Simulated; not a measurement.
# Co2O2, HSE06: a self-consistent calculation at fixed positions

Program: an electronic-structure code (development build), plane waves with its own PAW datasets. The cell is a known structure type with other elements put in, at an estimated volume. It was generated, and needn't be a real material.

## Input

Lengths are in Å, energies in eV and positions fractional. Keys for the starting density, mixing and convergence are left out.

```yaml
crystal:
  lattice:
    - [3.017298, 0.0, 0.0]
    - [-1.508649, 2.613061, 0.0]
    - [0.0, 0.0, 4.826271]
  atoms:
    - { symbol: Co, position: [0.3333, 0.6667, 0.0], spin: 3.0 }
    - { symbol: Co, position: [0.6666, 0.3333, 0.5], spin: -3.0 }
    - { symbol: O, position: [0.3333, 0.6667, 0.3816] }
    - { symbol: O, position: [0.6666, 0.3333, 0.8816] }
kpoints:
  mp_grid: { grid: [7, 7, 4], shift: [0, 0, 0] }
magnetization:
  spin_polarized: true
scf:
  occupations: { method: fermi_dirac, width: 0.0614 }
hamiltonian:
  pseudopotentials: { kind: paw }
  xc: hse06
basis:
  ecutwfc: 420
```

## Result

- Free energy: -11382.3087 eV per cell, -2845.5772 eV per atom (its zero depends on the PAW datasets)
- Energy extrapolated to zero smearing: -11382.3087 eV per cell
- Valence electrons: 46
- k-points at the start of the run: 60
- Spin: collinear
- Total spin moment of the cell: about 0.0 μB

Electrons near each atom are the smooth valence density's integral over a sphere (radii in Å: Co 1.39, O 0.95). The spheres may overlap, only waves up to 11 Å⁻¹ are summed, and the values aren't ionic charges. The spin moments are the program's own, from other spheres that don't overlap.

| Atom | Electrons | Spin moment, μB |
|---|---|---|
| Co 1 | 17.80 | 2.32 |
| Co 2 | 17.80 | -2.32 |
| O 3 | 5.96 | -0.12 |
| O 4 | 5.96 | 0.12 |

Long-wave Fourier components of the smooth valence density, as its integral over the cell times exp(-iG·r), in electrons:

| h k l | d, Å | Re | Im |
|---|---|---|---|
| 0 1 0 | 2.613 | -15.8 | 0.00 |
| 1 0 0 | 2.613 | -15.8 | 0.00 |
| 1 -1 0 | 2.613 | -15.8 | 0.00 |
| 0 0 2 | 2.413 | 22.8 | 7.70 |
| 0 1 1 | 2.298 | 4.28 | 13.9 |
| 0 1 -1 | 2.298 | -4.28 | 13.9 |
| 1 0 1 | 2.298 | -4.27 | -13.9 |
| 1 0 -1 | 2.298 | 4.28 | -13.9 |
| 1 -1 1 | 2.298 | 4.27 | 13.9 |
| 1 -1 -1 | 2.298 | -4.28 | 13.9 |
| 0 1 2 | 1.773 | -8.89 | -2.45 |
| 0 1 -2 | 1.773 | -8.89 | 2.45 |
| 1 0 2 | 1.773 | -8.89 | -2.45 |
| 1 0 -2 | 1.773 | -8.89 | 2.45 |

This state isn't known to be the ground state. A hybrid can settle in a wrong state on a partly filled d or f shell, so these values are doubtful.
